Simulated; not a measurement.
# Hf2Ge2Te8, a composed functional: a self-consistent calculation at fixed positions

Program: an electronic-structure code (development build), plane waves with its own PAW datasets. The cell is a slab in vacuum. It was generated, and needn't be a real material.

## Input

Lengths are in Å, energies in eV and positions fractional. Keys for the starting density, mixing and convergence are left out.

```yaml
crystal:
  lattice:
    - [11.007299, 0.0, 0.0]
    - [-0.012633, -7.934669, 0.0]
    - [0.0, 0.0, 20.26677818]
  atoms:
    - { symbol: Hf, position: [0.781248, 0.722045, 0.44204632] }
    - { symbol: Hf, position: [0.273431, 0.398535, 0.56969036] }
    - { symbol: Ge, position: [0.477562, 0.617243, 0.54534263] }
    - { symbol: Ge, position: [0.959084, 0.469958, 0.44027583] }
    - { symbol: Te, position: [0.747841, 0.997235, 0.49527828] }
    - { symbol: Te, position: [0.244385, 0.083474, 0.49255285] }
    - { symbol: Te, position: [0.980238, 0.870491, 0.52197041] }
    - { symbol: Te, position: [0.455238, 0.257916, 0.4795937] }
    - { symbol: Te, position: [0.70015, 0.557721, 0.55690408] }
    - { symbol: Te, position: [0.187882, 0.579958, 0.45244881] }
    - { symbol: Te, position: [0.032513, 0.337412, 0.58059441] }
    - { symbol: Te, position: [0.506375, 0.761346, 0.41940559] }
kpoints:
  mp_grid: { grid: [2, 3, 1], shift: [0.0, 0.5, 0.0] }
magnetization:
  spin_polarized: false
scf:
  occupations: { method: cold, width: 0.1004 }
  lower_state_search: "off"
hamiltonian:
  pseudopotentials: { kind: paw }
  xc: { exchange: r2scan, correlation: pbe }
efield:
  axis: 3
  dipole_correction: true
basis:
  ecutwfc: 500
```

## Result

- Free energy: -96017.5795 eV per cell, -8001.4650 eV per atom (its zero depends on the PAW datasets)
- Energy extrapolated to zero smearing: -96017.5902 eV per cell
- Valence electrons: 208
- k-points at the start of the run: 4
- Spin: not polarised

Electrons near each atom are the smooth valence density's integral over a sphere (radii in Å: Hf 1.40, Ge 1.40, Te 1.40). The spheres may overlap, only waves up to 11 Å⁻¹ are summed, and the values aren't ionic charges.

| Atom | Electrons |
|---|---|
| Hf 1 | 23.98 |
| Hf 2 | 23.80 |
| Ge 3 | 12.74 |
| Ge 4 | 12.57 |
| Te 5 | 14.23 |
| Te 6 | 14.03 |
| Te 7 | 14.01 |
| Te 8 | 14.07 |
| Te 9 | 14.18 |
| Te 10 | 14.07 |
| Te 11 | 14.09 |
| Te 12 | 14.02 |

Long-wave Fourier components of the smooth valence density, as its integral over the cell times exp(-iG·r), in electrons:

| h k l | d, Å | Re | Im |
|---|---|---|---|
| 0 0 1 | 20.267 | -194 | 0.38 |
| 1 0 0 | 11.007 | 2.51 | -3.09 |
| 0 0 2 | 10.133 | 155 | -0.02 |
| 1 0 1 | 9.673 | 9.80 | 6.07 |
| 1 0 -1 | 9.673 | -14.2 | -1.17 |
| 0 1 0 | 7.935 | -42.5 | 19.0 |
| 1 0 2 | 7.455 | -19.7 | -5.57 |
| 1 0 -2 | 7.455 | 22.3 | 3.93 |
| 0 1 1 | 7.389 | 57.1 | -26.9 |
| 0 1 -1 | 7.389 | 16.1 | -8.21 |
| 0 0 3 | 6.756 | -102 | -1.47 |
| 1 -1 0 | 6.441 | 49.0 | 21.9 |
| 1 1 0 | 6.432 | -47.2 | 10.7 |
| 0 1 2 | 6.247 | -55.6 | 29.5 |

This state isn't known to be the ground state.
